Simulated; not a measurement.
# NbN, r2SCAN: a self-consistent calculation at fixed positions

Program: an electronic-structure code (development build), plane waves with its own PAW datasets. The cell matches entry 1537803 of the Crystallography Open Database, at 1.021 times its volume per atom.

## Input

Lengths are in Å, energies in eV and positions fractional. Keys for the starting density, mixing and convergence are left out.

```yaml
crystal:
  lattice:
    - [0.0, 2.203011, 2.203011]
    - [2.203011, 0.0, 2.203011]
    - [2.203011, 2.203011, 0.0]
  atoms:
    - { symbol: Nb, position: [0.5, 0.5, 0.5] }
    - { symbol: "N", position: [0.0, 0.0, 0.0] }
kpoints:
  mp_grid: { grid: [7, 7, 7], shift: [0.0, 0.0, 0.0] }
magnetization:
  spin_polarized: false
scf:
  occupations: { method: fermi_dirac, width: 0.1335 }
  lower_state_search: "off"
hamiltonian:
  pseudopotentials: { kind: paw }
  xc: r2scan
basis:
  ecutwfc: 500
```

## Result

- Free energy: -4950.6961 eV per cell, -2475.3481 eV per atom (its zero depends on the PAW datasets)
- Energy extrapolated to zero smearing: -4950.6710 eV per cell
- Valence electrons: 18
- k-points at the start of the run: 20
- Spin: not polarised

Electrons near each atom are the smooth valence density's integral over a sphere (radii in Å: Nb 1.40, N 1.02). The spheres may overlap, only waves up to 11 Å⁻¹ are summed, and the values aren't ionic charges.

| Atom | Electrons |
|---|---|
| Nb 1 | 11.71 |
| N 2 | 5.12 |

Long-wave Fourier components of the smooth valence density, as its integral over the cell times exp(-iG·r), in electrons:

| h k l | d, Å | Re | Im |
|---|---|---|---|
| 0 0 1 | 2.544 | -2.57 | 0.00 |
| 0 1 0 | 2.544 | -2.57 | 0.00 |
| 1 0 0 | 2.544 | -2.57 | 0.00 |
| 1 1 1 | 2.544 | -2.57 | 0.00 |
| 0 1 1 | 2.203 | 6.86 | 0.00 |
| 1 0 1 | 2.203 | 6.86 | 0.00 |
| 1 1 0 | 2.203 | 6.86 | 0.00 |
| 0 1 -1 | 1.558 | 3.18 | 0.00 |
| 1 0 -1 | 1.558 | 3.18 | 0.00 |
| 1 1 2 | 1.558 | 3.18 | 0.00 |
| 1 2 1 | 1.558 | 3.18 | 0.00 |
| 1 -1 0 | 1.558 | 3.18 | 0.00 |
| 2 1 1 | 1.558 | 3.18 | 0.00 |
| 0 1 2 | 1.329 | -0.43 | 0.00 |

This state isn't known to be the ground state.
